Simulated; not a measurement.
# Os3B3, PBE: a self-consistent calculation at fixed positions

Program: an electronic-structure code (development build), plane waves with its own PAW datasets. The system is an isolated atom, molecule or cluster in a periodic box.

## Input

Lengths are in Å, energies in eV and positions fractional. Keys for the starting density, mixing and convergence are left out.

```yaml
crystal:
  lattice:
    - [13.933072, 0.0, 0.0]
    - [0.0, 13.933072, 0.0]
    - [0.0, 0.0, 13.933072]
  atoms:
    - { symbol: Os, position: [0.5, 0.5, 0.5], spin: 1.29 }
    - { symbol: B, position: [0.40049471, 0.557449423, 0.388240791], spin: 0.6 }
    - { symbol: Os, position: [0.599485392, 0.327686194, 0.5], spin: 1.29 }
    - { symbol: B, position: [0.599465495, 0.442550577, 0.611759209], spin: 0.6 }
    - { symbol: B, position: [0.40049471, 0.557449423, 0.611759209], spin: 0.6 }
    - { symbol: Os, position: [0.698970785, 0.5, 0.5], spin: 1.29 }
kpoints:
  mp_grid: { grid: [1, 1, 1], shift: [0.0, 0.0, 0.0] }
magnetization:
  spin_polarized: true
scf:
  occupations: { method: fermi_dirac, width: 0.0282 }
hamiltonian:
  pseudopotentials: { kind: paw }
  xc: pbe
total_charge: 1
basis:
  ecutwfc: 420
```

## Result

- Free energy: -34592.6948 eV per cell, -5765.4491 eV per atom (its zero depends on the PAW datasets)
- Valence electrons: 56
- Spin: collinear
- Total spin moment of the cell: about 8.0 μB

Electrons near each atom are the smooth valence density's integral over a sphere (radii in Å: Os 1.40, B 1.15). The spheres may overlap, only waves up to 11 Å⁻¹ are summed, and the values aren't ionic charges. The spin moments are the program's own, from other spheres that don't overlap.

| Atom | Electrons | Spin moment, μB |
|---|---|---|
| Os 1 | 14.62 | 0.78 |
| B 2 | 2.04 | 0.41 |
| Os 3 | 14.32 | 1.60 |
| B 4 | 2.49 | 0.06 |
| B 5 | 2.04 | 0.41 |
| Os 6 | 14.32 | 1.60 |

Long-wave Fourier components of the smooth valence density, as its integral over the cell times exp(-iG·r), in electrons:

| h k l | d, Å | Re | Im |
|---|---|---|---|
| 0 0 1 | 13.933 | -52.3 | 1.88 |
| 0 1 0 | 13.933 | -45.8 | -12.6 |
| 1 0 0 | 13.933 | -39.5 | 21.9 |
| 0 1 1 | 9.852 | 43.3 | 10.8 |
| 0 1 -1 | 9.852 | 42.0 | 14.1 |
| 1 0 1 | 9.852 | 35.8 | -23.0 |
| 1 0 -1 | 9.852 | 37.9 | -20.1 |
| 1 1 0 | 9.852 | 41.0 | -7.00 |
| 1 -1 0 | 9.852 | 22.3 | -26.7 |
| 1 1 1 | 8.044 | -37.6 | 8.60 |
| 1 1 -1 | 8.044 | -38.5 | 5.31 |
| 1 -1 1 | 8.044 | -19.2 | 27.3 |
| 1 -1 -1 | 8.044 | -22.1 | 25.5 |
| 0 0 2 | 6.966 | 43.4 | -2.58 |

This state isn't known to be the ground state.
